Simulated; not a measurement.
# Ta8Al24, LDA: a self-consistent calculation at fixed positions

Program: an electronic-structure code (development build), plane waves with its own PAW datasets. The cell is strained, with displaced atoms. It was generated, and needn't be a real material.

## Input

Lengths are in Å, energies in eV and positions fractional. Keys for the starting density, mixing and convergence are left out.

```yaml
crystal:
  lattice:
    - [0.018486, 7.641951, 0.06529]
    - [3.848322, 3.757639, -8.243861]
    - [-5.661211, -1.960642, -4.108685]
  atoms:
    - { symbol: Ta, position: [0.639523, 0.615628, 0.729404] }
    - { symbol: Ta, position: [0.357399, 0.890206, 0.262883] }
    - { symbol: Ta, position: [0.112879, 0.635344, 0.735451] }
    - { symbol: Ta, position: [0.11041, 0.135138, 0.753089] }
    - { symbol: Ta, position: [0.852819, 0.915625, 0.218815] }
    - { symbol: Ta, position: [0.851449, 0.385471, 0.263041] }
    - { symbol: Ta, position: [0.618261, 0.118016, 0.733583] }
    - { symbol: Ta, position: [0.386102, 0.396801, 0.248511] }
    - { symbol: Al, position: [0.021655, 0.995599, 0.999685] }
    - { symbol: Al, position: [0.462288, 0.996399, 0.975303] }
    - { symbol: Al, position: [0.519018, 0.498608, 0.005459] }
    - { symbol: Al, position: [0.251233, 0.75237, 0.478819] }
    - { symbol: Al, position: [0.988227, 0.491069, 0.984263] }
    - { symbol: Al, position: [0.73308, 0.768113, 0.511368] }
    - { symbol: Al, position: [0.793324, 0.216747, 0.499372] }
    - { symbol: Al, position: [0.245801, 0.258905, 0.501051] }
    - { symbol: Al, position: [0.35003, 0.307524, 0.846029] }
    - { symbol: Al, position: [0.834954, 0.289327, 0.919212] }
    - { symbol: Al, position: [0.78762, 0.828639, 0.845876] }
    - { symbol: Al, position: [0.570476, 0.066835, 0.389101] }
    - { symbol: Al, position: [0.322556, 0.768627, 0.91635] }
    - { symbol: Al, position: [0.069742, 0.072988, 0.367902] }
    - { symbol: Al, position: [0.073846, 0.534032, 0.419255] }
    - { symbol: Al, position: [0.546279, 0.580384, 0.360255] }
    - { symbol: Al, position: [0.433721, 0.411709, 0.637029] }
    - { symbol: Al, position: [0.925309, 0.42722, 0.625383] }
    - { symbol: Al, position: [0.957545, 0.9192, 0.629956] }
    - { symbol: Al, position: [0.671212, 0.173456, 0.132065] }
    - { symbol: Al, position: [0.406481, 0.950235, 0.602241] }
    - { symbol: Al, position: [0.176176, 0.180203, 0.097589] }
    - { symbol: Al, position: [0.220258, 0.70597, 0.123975] }
    - { symbol: Al, position: [0.686307, 0.692842, 0.106549] }
kpoints:
  mp_grid: { grid: [3, 2, 3], shift: [0.0, 0.0, 0.0] }
magnetization:
  spin_polarized: false
scf:
  occupations: { method: fermi_dirac, width: 0.0574 }
  lower_state_search: "off"
hamiltonian:
  pseudopotentials: { kind: paw }
  xc: lda
basis:
  ecutwfc: 420
```

## Result

- Free energy: -89768.6959 eV per cell, -2805.2717 eV per atom (its zero depends on the PAW datasets)
- Energy extrapolated to zero smearing: -89768.6507 eV per cell
- Valence electrons: 176
- k-points at the start of the run: 10
- Spin: not polarised

Electrons near each atom are the smooth valence density's integral over a sphere (radii in Å: Ta 1.40, Al 1.40). The spheres may overlap, only waves up to 11 Å⁻¹ are summed, and the values aren't ionic charges.

| Atom | Electrons |
|---|---|
| Ta 1 | 11.49 |
| Ta 2 | 11.75 |
| Ta 3 | 11.50 |
| Ta 4 | 11.71 |
| Ta 5 | 11.48 |
| Ta 6 | 11.57 |
| Ta 7 | 11.58 |
| Ta 8 | 11.33 |
| Al 9 | 2.74 |
| Al 10 | 2.51 |
| Al 11 | 2.68 |
| Al 12 | 2.50 |
| Al 13 | 2.36 |
| Al 14 | 2.56 |
| Al 15 | 2.69 |
| Al 16 | 2.61 |
| Al 17 | 2.66 |
| Al 18 | 2.55 |
| Al 19 | 2.52 |
| Al 20 | 2.57 |
| Al 21 | 2.76 |
| Al 22 | 2.67 |
| Al 23 | 2.51 |
| Al 24 | 2.68 |
| Al 25 | 2.67 |
| Al 26 | 2.62 |
| Al 27 | 2.54 |
| Al 28 | 2.74 |
| Al 29 | 2.61 |
| Al 30 | 2.62 |
| Al 31 | 2.82 |
| Al 32 | 2.36 |

Long-wave Fourier components of the smooth valence density, as its integral over the cell times exp(-iG·r), in electrons:

| h k l | d, Å | Re | Im |
|---|---|---|---|
| 0 1 0 | 8.956 | 2.36 | -2.23 |
| 1 1 0 | 6.888 | 4.43 | -2.03 |
| 0 0 1 | 6.853 | -2.88 | 0.80 |
| 1 0 0 | 6.696 | -0.92 | 2.37 |
| 0 1 1 | 6.025 | 1.60 | -0.79 |
| 1 0 -1 | 5.833 | 1.56 | -3.74 |
| 1 1 -1 | 5.393 | 4.41 | 8.51 |
| 0 1 -1 | 5.002 | 2.98 | 1.50 |
| 1 2 0 | 4.725 | -1.25 | 2.23 |
| 1 -1 0 | 4.542 | -0.30 | 0.31 |
| 1 -1 -1 | 4.502 | 1.83 | -0.76 |
| 0 2 0 | 4.478 | 8.70 | -1.73 |
| 1 1 1 | 4.456 | 0.00 | -5.57 |
| 1 0 1 | 4.160 | 1.08 | 4.07 |

This state isn't known to be the ground state.
